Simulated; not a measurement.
# HgSe, PBE0: a self-consistent calculation at fixed positions

Program: an electronic-structure code (development build), plane waves with its own PAW datasets. The cell is a known structure type with other elements put in, then strained and with its atoms displaced. It was generated, and needn't be a real material.

## Input

Lengths are in Å, energies in eV and positions fractional. Keys for the starting density, mixing and convergence are left out.

```yaml
crystal:
  lattice:
    - [0.007063, 2.931546, 2.958923]
    - [2.973698, -0.001599, 2.967584]
    - [2.97108, 2.937589, 0.001019]
  atoms:
    - { symbol: Hg, position: [0.990351, 0.020641, 0.005047] }
    - { symbol: Se, position: [0.26906, 0.245618, 0.242344] }
kpoints:
  mp_grid: { grid: [3, 3, 3], shift: [0, 0, 0] }
magnetization:
  spin_polarized: false
scf:
  occupations: { method: gaussian, width: 0.0139 }
hamiltonian:
  pseudopotentials: { kind: paw }
  xc: pbe0
basis:
  ecutwfc: 420
```

## Result

The hybrid ran on the mesh above. Its free energy and density were then corrected to a 5×5×5 mesh, by adding the change that a PBE run showed between the two meshes.

- Free energy: -19284.6086 eV per cell, -9642.3043 eV per atom (its zero depends on the PAW datasets)
- Valence electrons: 36
- k-points at the start of the run: 14
- Spin: not polarised

Electrons near each atom are the smooth valence density's integral over a sphere (radii in Å: Hg 1.40, Se 1.40). The spheres may overlap, only waves up to 11 Å⁻¹ are summed, and the values aren't ionic charges.

| Atom | Electrons |
|---|---|
| Hg 1 | 18.76 |
| Se 2 | 15.25 |

Long-wave Fourier components of the smooth valence density, as its integral over the cell times exp(-iG·r), in electrons:

| h k l | d, Å | Re | Im |
|---|---|---|---|
| 0 1 0 | 3.418 | 14.0 | -13.5 |
| 1 1 1 | 3.415 | 14.2 | 10.4 |
| 0 0 1 | 3.414 | 14.3 | -12.2 |
| 1 0 0 | 3.404 | 12.3 | -10.8 |
| 0 1 1 | 2.969 | 1.45 | -2.82 |
| 1 1 0 | 2.963 | 1.58 | 0.15 |
| 1 0 1 | 2.935 | 1.57 | 1.13 |
| 1 2 1 | 2.101 | 16.3 | -2.08 |
| 1 0 -1 | 2.094 | 16.3 | -0.56 |
| 1 1 2 | 2.089 | 16.3 | -1.08 |
| 0 1 -1 | 2.088 | 16.4 | -0.99 |
| 1 -1 0 | 2.086 | 16.2 | 0.42 |
| 2 1 1 | 2.083 | 16.3 | -1.64 |
| 1 2 2 | 1.790 | 6.38 | -8.55 |

This state isn't known to be the ground state.
